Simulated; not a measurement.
# Gd3Pd7Ge4, a composed functional: a self-consistent calculation at fixed positions

Program: an electronic-structure code (development build), plane waves with its own PAW datasets. The cell is a known structure type with other elements put in, then strained and with its atoms displaced. It was generated, and needn't be a real material.

## Input

Lengths are in Å, energies in eV and positions fractional. Keys for the starting density, mixing and convergence are left out.

```yaml
crystal:
  lattice:
    - [0.00389, 3.949676, 0.008866]
    - [7.564898, -1.967373, 0.001182]
    - [-2.148862, 1.955858, -7.497058]
  atoms:
    - { symbol: Gd, position: [0.70615, 0.657408, 0.30745] }
    - { symbol: Gd, position: [0.313355, 0.360245, 0.715628] }
    - { symbol: Gd, position: [0.05438, 0.987676, 0.011647] }
    - { symbol: Pd, position: [0.481766, 0.267784, 0.28515] }
    - { symbol: Pd, position: [0.464167, 0.769045, 0.754363] }
    - { symbol: Pd, position: [0.315419, 0.961397, 0.343369] }
    - { symbol: Pd, position: [0.676109, 0.046879, 0.648499] }
    - { symbol: Pd, position: [0.204546, 0.431687, 0.063172] }
    - { symbol: Pd, position: [0.828699, 0.601965, 0.923453] }
    - { symbol: Pd, position: [0.985346, 0.517409, 0.530669] }
    - { symbol: Ge, position: [0.290517, 0.727157, 0.056421] }
    - { symbol: Ge, position: [0.635028, 0.250794, 0.911931] }
    - { symbol: Ge, position: [0.135028, 0.835942, 0.594436] }
    - { symbol: Ge, position: [0.915601, 0.222678, 0.401569] }
kpoints:
  mp_grid: { grid: [5, 3, 3], shift: [0.5, 0.5, 0.5] }
magnetization:
  spin_polarized: false
scf:
  occupations: { method: gaussian, width: 0.0245 }
  lower_state_search: standard
hamiltonian:
  pseudopotentials: { kind: paw }
  xc: { exchange: r2scan, correlation: pbesol }
basis:
  ecutwfc: 500
```

## Result

- Free energy: -94244.5062 eV per cell, -6731.7504 eV per atom (its zero depends on the PAW datasets)
- Energy extrapolated to zero smearing: -94244.5036 eV per cell
- Valence electrons: 236
- k-points at the start of the run: 23
- Spin: not polarised

Electrons near each atom are the smooth valence density's integral over a sphere (radii in Å: Gd 1.40, Pd 1.40, Ge 1.40). The spheres may overlap, only waves up to 11 Å⁻¹ are summed, and the values aren't ionic charges.

| Atom | Electrons |
|---|---|
| Gd 1 | 16.07 |
| Gd 2 | 16.18 |
| Gd 3 | 16.10 |
| Pd 4 | 17.78 |
| Pd 5 | 17.78 |
| Pd 6 | 17.63 |
| Pd 7 | 17.83 |
| Pd 8 | 17.80 |
| Pd 9 | 17.92 |
| Pd 10 | 17.76 |
| Ge 11 | 14.05 |
| Ge 12 | 13.64 |
| Ge 13 | 13.69 |
| Ge 14 | 13.89 |

Long-wave Fourier components of the smooth valence density, as its integral over the cell times exp(-iG·r), in electrons:

| h k l | d, Å | Re | Im |
|---|---|---|---|
| 0 0 1 | 7.500 | 0.31 | 5.91 |
| 0 1 0 | 7.272 | -8.89 | 4.49 |
| 0 1 -1 | 6.137 | -4.54 | 6.76 |
| 0 1 1 | 4.622 | -24.4 | 5.94 |
| 0 1 -2 | 3.786 | -23.3 | 7.18 |
| 1 0 0 | 3.764 | -4.27 | -13.5 |
| 1 -1 1 | 3.755 | -1.07 | -11.2 |
| 0 0 2 | 3.750 | 7.23 | 6.50 |
| 0 2 -1 | 3.697 | 5.31 | -5.30 |
| 0 2 0 | 3.636 | -8.86 | 5.00 |
| 1 -1 0 | 3.635 | -18.5 | -12.4 |
| 1 0 1 | 3.629 | -10.6 | -12.1 |
| 1 0 -1 | 3.150 | 3.46 | -5.54 |
| 1 -1 2 | 3.136 | 11.0 | 1.05 |

This state isn't known to be the ground state.
